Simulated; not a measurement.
# Ca2Sb2Cu2, a composed functional: a self-consistent calculation at fixed positions

Program: an electronic-structure code (development build), plane waves with its own PAW datasets. The cell is strained, with displaced atoms. It was generated, and needn't be a real material.

## Input

Lengths are in Å, energies in eV and positions fractional. Keys for the starting density, mixing and convergence are left out.

```yaml
crystal:
  lattice:
    - [4.509641, -0.026623, -0.016911]
    - [-2.277877, 3.979056, -0.021174]
    - [-0.03095, -0.062615, 7.884987]
  atoms:
    - { symbol: Ca, position: [0.996693, 0.007344, 0.987973] }
    - { symbol: Ca, position: [0.001499, 0.983676, 0.50665] }
    - { symbol: Sb, position: [0.318719, 0.652301, 0.733824] }
    - { symbol: Sb, position: [0.661511, 0.360843, 0.260572] }
    - { symbol: Cu, position: [0.359245, 0.640623, 0.236966] }
    - { symbol: Cu, position: [0.618948, 0.282024, 0.752466] }
kpoints:
  mp_grid: { grid: [3, 3, 1], shift: [0, 0, 0] }
magnetization:
  spin_polarized: false
scf:
  occupations: { method: fermi_dirac }
hamiltonian:
  pseudopotentials: { kind: paw }
  xc:
    exchange: pbe
    correlation: pbe
    exx: { coeff: 0.102, omega: 0.137 }
basis:
  ecutwfc: 420
```

## Result

The hybrid ran on the mesh above. Its free energy and density were then corrected to a 5×5×3 mesh, by adding the change that a PBE run showed between the two meshes.

- Free energy: -29860.0368 eV per cell, -4976.6728 eV per atom (its zero depends on the PAW datasets)
- Valence electrons: 88
- k-points at the start of the run: 5
- Spin: not polarised

Electrons near each atom are the smooth valence density's integral over a sphere (radii in Å: Ca 1.40, Sb 1.40, Cu 1.40). The spheres may overlap, only waves up to 11 Å⁻¹ are summed, and the values aren't ionic charges.

| Atom | Electrons |
|---|---|
| Ca 1 | 8.39 |
| Ca 2 | 8.42 |
| Sb 3 | 13.31 |
| Sb 4 | 13.29 |
| Cu 5 | 18.56 |
| Cu 6 | 18.50 |

Long-wave Fourier components of the smooth valence density, as the integral over the cell of the density times exp(-iG·r), in electrons:

| h k l | d, Å | Re | Im |
|---|---|---|---|
| 0 0 1 | 7.884 | -0.56 | 1.04 |
| 0 1 0 | 3.965 | -13.2 | -2.41 |
| 0 0 2 | 3.942 | -39.9 | -2.43 |
| 1 -1 0 | 3.940 | -6.90 | 0.80 |
| 1 0 0 | 3.900 | -18.8 | -2.08 |
| 0 1 -1 | 3.565 | -11.1 | -8.74 |
| 1 -1 1 | 3.526 | 10.6 | -4.29 |
| 1 -1 -1 | 3.523 | -9.90 | 8.15 |
| 0 1 1 | 3.521 | 11.5 | 7.64 |
| 1 0 -1 | 3.516 | 4.67 | -0.54 |
| 1 0 1 | 3.476 | -5.18 | -0.01 |
| 0 1 -2 | 2.817 | 27.7 | 1.05 |
| 1 0 -2 | 2.793 | 41.9 | 0.03 |
| 1 -1 2 | 2.788 | 32.0 | 0.01 |

This state isn't known to be the ground state.
